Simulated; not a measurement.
# Bi2O2I2Pd3Tb, PBE +U: a self-consistent calculation at fixed positions

Program: an electronic-structure code (development build), plane waves with its own PAW datasets. The cell is a stack of two films. It was generated, and needn't be a real material.

## Input

Lengths are in Å, energies in eV and positions fractional. Keys for the starting density, mixing and convergence are left out.

```yaml
crystal:
  lattice:
    - [3.974801, 0.046952, 0.02872]
    - [-0.046952, -3.984938, 0.023922]
    - [0.087521, -0.072899, 12.053524]
  atoms:
    - { symbol: Bi, position: [0.385213, 0.243855, 0.354469] }
    - { symbol: Bi, position: [0.905422, 0.715639, 0.215971] }
    - { symbol: O, position: [0.914718, 0.23399, 0.29476] }
    - { symbol: O, position: [0.396108, 0.750352, 0.288359] }
    - { symbol: I, position: [0.399421, 0.194773, 0.108531] }
    - { symbol: I, position: [0.933955, 0.732711, 0.49695] }
    - { symbol: Pd, position: [0.639995, 0.103068, 0.870975] }
    - { symbol: Pd, position: [0.161834, 0.114419, 0.716185] }
    - { symbol: Pd, position: [0.170592, 0.578095, 0.877301] }
    - { symbol: Tb, position: [0.64673, 0.626013, 0.695678] }
  symmetry: { detect: false, time_reversal: true }
kpoints:
  mp_grid: { grid: [5, 5, 2], shift: [0.5, 0.0, 0.0] }
magnetization:
  spin_polarized: true
scf:
  occupations: { method: fermi_dirac, width: 0.0315 }
  lower_state_search: "off"
hamiltonian:
  pseudopotentials: { kind: paw }
  xc: pbe
  hubbard:
    projectors: all-electron-ortho-atomic
    sites:
      - { species: Pd, l: d, u: 3.57, j: 0.61 }
      - { species: Tb, l: f, u: 3.64, j: 0.45 }
basis:
  ecutwfc: 420
```

## Result

- Free energy: -71809.7963 eV per cell, -7180.9796 eV per atom (its zero depends on the PAW datasets)
- Energy extrapolated to zero smearing: -71809.7900 eV per cell
- Valence electrons: 149
- k-points at the start of the run: 26
- Spin: collinear
- Total spin moment of the cell: about 6.2 μB

Electrons near each atom are the smooth valence density's integral over a sphere (radii in Å: Bi 1.40, O 0.95, I 1.40, Pd 1.40, Tb 1.40). The spheres may overlap, only waves up to 11 Å⁻¹ are summed, and the values aren't ionic charges. The spin moments are the program's own, from other spheres that don't overlap.

| Atom | Electrons | Spin moment, μB |
|---|---|---|
| Bi 1 | 13.19 | 0.00 |
| Bi 2 | 13.03 | 0.00 |
| O 3 | 5.88 | 0.00 |
| O 4 | 5.86 | 0.00 |
| I 5 | 15.25 | 0.00 |
| I 6 | 15.29 | 0.00 |
| Pd 7 | 17.34 | -0.01 |
| Pd 8 | 17.49 | 0.01 |
| Pd 9 | 17.30 | 0.01 |
| Tb 10 | 16.91 | 5.97 |

Long-wave Fourier components of the smooth valence density, as its integral over the cell times exp(-iG·r), in electrons:

| h k l | d, Å | Re | Im |
|---|---|---|---|
| 0 0 1 | 12.052 | 2.49 | 12.0 |
| 0 0 2 | 6.026 | -34.1 | 13.9 |
| 0 0 3 | 4.017 | -7.75 | 0.50 |
| 0 1 0 | 3.984 | 1.30 | -0.83 |
| 1 0 0 | 3.974 | -0.76 | -6.21 |
| 0 1 1 | 3.796 | -0.51 | -15.6 |
| 1 0 1 | 3.790 | -15.4 | -6.55 |
| 0 1 -1 | 3.769 | 7.49 | -14.2 |
| 1 0 -1 | 3.757 | -10.0 | -8.94 |
| 0 1 2 | 3.342 | 3.52 | 2.53 |
| 1 0 2 | 3.340 | 7.92 | 2.11 |
| 0 1 -2 | 3.305 | -7.42 | 6.26 |
| 1 0 -2 | 3.295 | -0.61 | 1.83 |
| 0 0 4 | 3.013 | -9.77 | 10.8 |

This state isn't known to be the ground state. An open f shell has many self-consistent states, and a run often ends in a higher one.
